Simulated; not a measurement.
# N2Ti2I2, r2SCAN: a self-consistent calculation at fixed positions

Program: an electronic-structure code (development build), plane waves with its own PAW datasets. The cell matches entry 1537488 of the Crystallography Open Database, at 1.043 times its volume per atom.

## Input

Lengths are in Å, energies in eV and positions fractional. Keys for the starting density, mixing and convergence are left out.

```yaml
crystal:
  lattice:
    - [3.99623097, 0.0, 0.0]
    - [0.0, 3.56426081, 0.0]
    - [0.0, 0.0, 9.08049945]
  atoms:
    - { symbol: "N", position: [0.0, 0.0, 0.97] }
    - { symbol: "N", position: [0.5, 0.5, 0.03] }
    - { symbol: Ti, position: [0.0, 0.5, 0.08] }
    - { symbol: Ti, position: [0.5, 0.0, 0.92] }
    - { symbol: I, position: [0.0, 0.0, 0.315] }
    - { symbol: I, position: [0.5, 0.5, 0.685] }
kpoints:
  mp_grid: { grid: [5, 5, 2], shift: [0.5, 0.0, 0.5] }
magnetization:
  spin_polarized: false
scf:
  occupations: { method: fermi_dirac }
  lower_state_search: "off"
hamiltonian:
  pseudopotentials: { kind: paw }
  xc: r2scan
basis:
  ecutwfc: 500
```

## Result

- Free energy: -20842.4816 eV per cell, -3473.7469 eV per atom (its zero depends on the PAW datasets)
- Energy extrapolated to zero smearing: -20842.4804 eV per cell
- Valence electrons: 68
- k-points at the start of the run: 9
- Spin: not polarised

Electrons near each atom are the smooth valence density's integral over a sphere (radii in Å: N 1.02, Ti 1.40, I 1.40). The spheres may overlap, only waves up to 11 Å⁻¹ are summed, and the values aren't ionic charges.

| Atom | Electrons |
|---|---|
| N 1 | 4.98 |
| N 2 | 4.98 |
| Ti 3 | 11.32 |
| Ti 4 | 11.32 |
| I 5 | 15.15 |
| I 6 | 15.15 |

Long-wave Fourier components of the smooth valence density, as its integral over the cell times exp(-iG·r), in electrons:

| h k l | d, Å | Re | Im |
|---|---|---|---|
| 0 0 1 | 9.081 | 16.3 | 0.00 |
| 0 0 2 | 4.540 | -0.30 | 0.00 |
| 1 0 1 | 3.658 | 0.00 | -27.9 |
| 1 0 -1 | 3.658 | 0.00 | 27.9 |
| 0 1 1 | 3.318 | 0.00 | -11.4 |
| 0 1 -1 | 3.318 | 0.00 | 11.4 |
| 0 0 3 | 3.027 | 26.0 | 0.00 |
| 1 0 2 | 3.000 | 0.00 | 5.07 |
| 1 0 -2 | 3.000 | 0.00 | -5.07 |
| 0 1 2 | 2.804 | 0.00 | 27.7 |
| 0 1 -2 | 2.804 | 0.00 | -27.7 |
| 1 1 0 | 2.660 | 11.4 | 0.00 |
| 1 -1 0 | 2.660 | 11.4 | 0.00 |
| 1 1 1 | 2.553 | -11.9 | 0.00 |

This state isn't known to be the ground state.
